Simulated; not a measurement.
# S6Cs, r2SCAN: a self-consistent calculation at fixed positions

Program: an electronic-structure code (development build), plane waves with its own PAW datasets. The system is an isolated atom, molecule or cluster in a periodic box.

## Input

Lengths are in Å, energies in eV and positions fractional. Keys for the starting density, mixing and convergence are left out.

```yaml
crystal:
  lattice:
    - [14.68278, 0.0, 0.0]
    - [0.0, 14.68278, 0.0]
    - [0.0, 0.0, 14.68278]
  atoms:
    - { symbol: S, position: [0.478392902, 0.502083846, 0.27702886] }
    - { symbol: Cs, position: [0.5, 0.5, 0.5] }
    - { symbol: S, position: [0.291583212, 0.38802879, 0.487206931] }
    - { symbol: S, position: [0.524265744, 0.268128038, 0.493298868] }
    - { symbol: S, position: [0.37877589, 0.542492814, 0.703184775] }
    - { symbol: S, position: [0.513878032, 0.733382924, 0.493298868] }
    - { symbol: S, position: [0.587541508, 0.429535025, 0.701866927] }
kpoints:
  mp_grid: { grid: [1, 1, 1], shift: [0.0, 0.0, 0.0] }
magnetization:
  spin_polarized: false
scf:
  occupations: { method: fermi_dirac, width: 0.0337 }
  lower_state_search: "off"
hamiltonian:
  pseudopotentials: { kind: paw }
  xc: r2scan
total_charge: 1
basis:
  ecutwfc: 500
```

## Result

- Free energy: -11095.2049 eV per cell, -1585.0293 eV per atom (its zero depends on the PAW datasets)
- Energy extrapolated to zero smearing: -11095.0648 eV per cell
- Valence electrons: 44
- k-points at the start of the run: 1
- Spin: not polarised

Electrons near each atom are the smooth valence density's integral over a sphere (radii in Å: S 1.32, Cs 1.40). The spheres may overlap, only waves up to 11 Å⁻¹ are summed, and the values aren't ionic charges.

| Atom | Electrons |
|---|---|
| S 1 | 4.69 |
| Cs 2 | 6.68 |
| S 3 | 4.65 |
| S 4 | 4.65 |
| S 5 | 4.64 |
| S 6 | 4.68 |
| S 7 | 4.65 |

Long-wave Fourier components of the smooth valence density, as its integral over the cell times exp(-iG·r), in electrons:

| h k l | d, Å | Re | Im |
|---|---|---|---|
| 0 0 1 | 14.683 | -29.6 | 4.33 |
| 0 1 0 | 14.683 | -30.1 | -4.56 |
| 1 0 0 | 14.683 | -35.6 | -5.93 |
| 0 1 1 | 10.382 | 17.9 | -0.18 |
| 0 1 -1 | 10.382 | 16.5 | 7.78 |
| 1 0 1 | 10.382 | 23.4 | 2.01 |
| 1 0 -1 | 10.382 | 23.9 | 6.77 |
| 1 1 0 | 10.382 | 22.8 | 7.51 |
| 1 -1 0 | 10.382 | 24.6 | 3.93 |
| 1 1 1 | 8.477 | -11.5 | -0.91 |
| 1 1 -1 | 8.477 | -9.73 | -9.64 |
| 1 -1 1 | 8.477 | -14.3 | -3.11 |
| 1 -1 -1 | 8.477 | -16.2 | -2.94 |
| 0 0 2 | 7.341 | 9.10 | -2.39 |

This state isn't known to be the ground state.
